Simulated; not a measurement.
# Sc5Pd4Si6, r2SCAN: a self-consistent calculation at fixed positions

Program: an electronic-structure code (development build), plane waves with its own PAW datasets. The cell is strained, with displaced atoms. It was generated, and needn't be a real material.

## Input

Lengths are in Å, energies in eV and positions fractional. Keys for the starting density, mixing and convergence are left out.

```yaml
crystal:
  lattice:
    - [-1.966623, 4.642041, 6.346012]
    - [3.999779, -0.081871, 0.078962]
    - [1.771867, 4.703447, -6.449012]
  atoms:
    - { symbol: Sc, position: [0.99612, 0.005354, 0.013556] }
    - { symbol: Sc, position: [0.282919, 0.24856, 0.718259] }
    - { symbol: Sc, position: [0.709635, 0.737253, 0.269617] }
    - { symbol: Sc, position: [0.673047, 0.492604, 0.664753] }
    - { symbol: Sc, position: [0.320122, 0.505997, 0.314448] }
    - { symbol: Pd, position: [0.427047, 0.159707, 0.099075] }
    - { symbol: Pd, position: [0.883822, 0.200439, 0.563217] }
    - { symbol: Pd, position: [0.541555, 0.773659, 0.899532] }
    - { symbol: Pd, position: [0.115028, 0.836235, 0.423308] }
    - { symbol: Si, position: [0.749783, 0.326679, 0.023514] }
    - { symbol: Si, position: [0.96166, 0.363078, 0.257502] }
    - { symbol: Si, position: [0.277408, 0.664134, 0.979882] }
    - { symbol: Si, position: [0.001472, 0.591706, 0.748983] }
    - { symbol: Si, position: [0.377101, 0.880784, 0.564905] }
    - { symbol: Si, position: [0.575683, 0.122447, 0.406763] }
kpoints:
  mp_grid: { grid: [3, 5, 3], shift: [0.5, 0.5, 0.5] }
magnetization:
  spin_polarized: false
scf:
  occupations: { method: fermi_dirac }
  lower_state_search: "off"
hamiltonian:
  pseudopotentials: { kind: paw }
  xc: r2scan
basis:
  ecutwfc: 500
```

## Result

- Free energy: -42491.8817 eV per cell, -2832.7921 eV per atom (its zero depends on the PAW datasets)
- Energy extrapolated to zero smearing: -42491.8172 eV per cell
- Valence electrons: 151
- k-points at the start of the run: 23
- Spin: not polarised

Electrons near each atom are the smooth valence density's integral over a sphere (radii in Å: Sc 1.40, Pd 1.40, Si 1.40). The spheres may overlap, only waves up to 11 Å⁻¹ are summed, and the values aren't ionic charges.

| Atom | Electrons |
|---|---|
| Sc 1 | 9.48 |
| Sc 2 | 9.68 |
| Sc 3 | 9.67 |
| Sc 4 | 9.71 |
| Sc 5 | 9.76 |
| Pd 6 | 17.72 |
| Pd 7 | 17.65 |
| Pd 8 | 17.58 |
| Pd 9 | 17.81 |
| Si 10 | 3.76 |
| Si 11 | 3.88 |
| Si 12 | 3.92 |
| Si 13 | 3.75 |
| Si 14 | 4.42 |
| Si 15 | 3.99 |

Long-wave Fourier components of the smooth valence density, as its integral over the cell times exp(-iG·r), in electrons:

| h k l | d, Å | Re | Im |
|---|---|---|---|
| 0 0 1 | 7.633 | -4.89 | -3.31 |
| 1 0 0 | 7.483 | -8.99 | -3.04 |
| 1 0 -1 | 6.432 | -19.3 | -0.59 |
| 1 0 1 | 4.669 | -36.5 | -3.44 |
| 1 0 -2 | 3.928 | 3.76 | 1.56 |
| 2 0 -1 | 3.866 | 20.6 | 2.54 |
| 0 1 0 | 3.858 | 10.5 | -0.17 |
| 0 0 2 | 3.817 | 12.0 | -1.61 |
| 1 -1 -1 | 3.773 | 20.0 | 2.25 |
| 2 0 0 | 3.741 | 9.10 | 5.22 |
| 1 -1 0 | 3.728 | 10.6 | -0.86 |
| 0 1 1 | 3.620 | 14.7 | -1.25 |
| 0 1 -1 | 3.290 | 0.68 | 7.49 |
| 2 0 -2 | 3.216 | -3.74 | -1.07 |

This state isn't known to be the ground state.
